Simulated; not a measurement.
# La2GeMgO6, r2SCAN: a self-consistent calculation at fixed positions

Program: an electronic-structure code (development build), plane waves with its own PAW datasets. The cell is strained, with displaced atoms. It was generated, and needn't be a real material.

## Input

Lengths are in Å, energies in eV and positions fractional. Keys for the starting density, mixing and convergence are left out.

```yaml
crystal:
  lattice:
    - [2.681984, 1.49377, 4.349436]
    - [-2.73132, 1.526639, 4.368269]
    - [0.003797, -3.105037, 4.389162]
  atoms:
    - { symbol: La, position: [0.743291, 0.745947, 0.759877] }
    - { symbol: Ge, position: [0.510646, 0.514969, 0.506972] }
    - { symbol: Mg, position: [0.98844, 0.988847, 0.022854] }
    - { symbol: O, position: [0.704229, 0.231838, 0.780864] }
    - { symbol: O, position: [0.780798, 0.648941, 0.251207] }
    - { symbol: O, position: [0.262438, 0.79059, 0.655245] }
    - { symbol: O, position: [0.208002, 0.325396, 0.756873] }
    - { symbol: O, position: [0.74797, 0.206649, 0.295032] }
    - { symbol: O, position: [0.302717, 0.789702, 0.190051] }
    - { symbol: La, position: [0.255434, 0.234145, 0.252474] }
kpoints:
  mp_grid: { grid: [4, 4, 4], shift: [0.0, 0.0, 0.5] }
magnetization:
  spin_polarized: false
scf:
  occupations: { method: fermi_dirac }
  lower_state_search: "off"
hamiltonian:
  pseudopotentials: { kind: paw }
  xc: r2scan
basis:
  ecutwfc: 500
```

## Result

- Free energy: -22182.7131 eV per cell, -2218.2713 eV per atom (its zero depends on the PAW datasets)
- Energy extrapolated to zero smearing: -22182.7131 eV per cell
- Valence electrons: 82
- k-points at the start of the run: 32
- Spin: not polarised

Electrons near each atom are the smooth valence density's integral over a sphere (radii in Å: La 1.40, Ge 1.40, Mg 1.40, O 0.95). The spheres may overlap, only waves up to 11 Å⁻¹ are summed, and the values aren't ionic charges.

| Atom | Electrons |
|---|---|
| La 1 | 8.28 |
| Ge 2 | 16.15 |
| Mg 3 | 10.28 |
| O 4 | 5.86 |
| O 5 | 6.06 |
| O 6 | 5.97 |
| O 7 | 5.82 |
| O 8 | 5.83 |
| O 9 | 5.85 |
| La 10 | 8.30 |

Long-wave Fourier components of the smooth valence density, as its integral over the cell times exp(-iG·r), in electrons:

| h k l | d, Å | Re | Im |
|---|---|---|---|
| 0 1 0 | 4.419 | -3.39 | 1.01 |
| 0 0 1 | 4.371 | -4.08 | -1.18 |
| 1 1 1 | 4.369 | -10.3 | 1.61 |
| 1 0 0 | 4.360 | -4.83 | 1.49 |
| 1 0 1 | 3.817 | 16.3 | -0.80 |
| 0 1 1 | 3.812 | 16.0 | -3.28 |
| 1 1 0 | 3.750 | 16.2 | -3.49 |
| 1 -1 0 | 2.706 | 11.6 | -0.43 |
| 0 1 -1 | 2.689 | 13.8 | 1.14 |
| 1 1 2 | 2.688 | 14.6 | -5.60 |
| 1 2 1 | 2.686 | 16.2 | -4.24 |
| 2 1 1 | 2.661 | 14.4 | -1.78 |
| 1 0 -1 | 2.661 | 13.3 | 1.64 |
| 1 -1 1 | 2.311 | -3.98 | -0.09 |

This state isn't known to be the ground state.
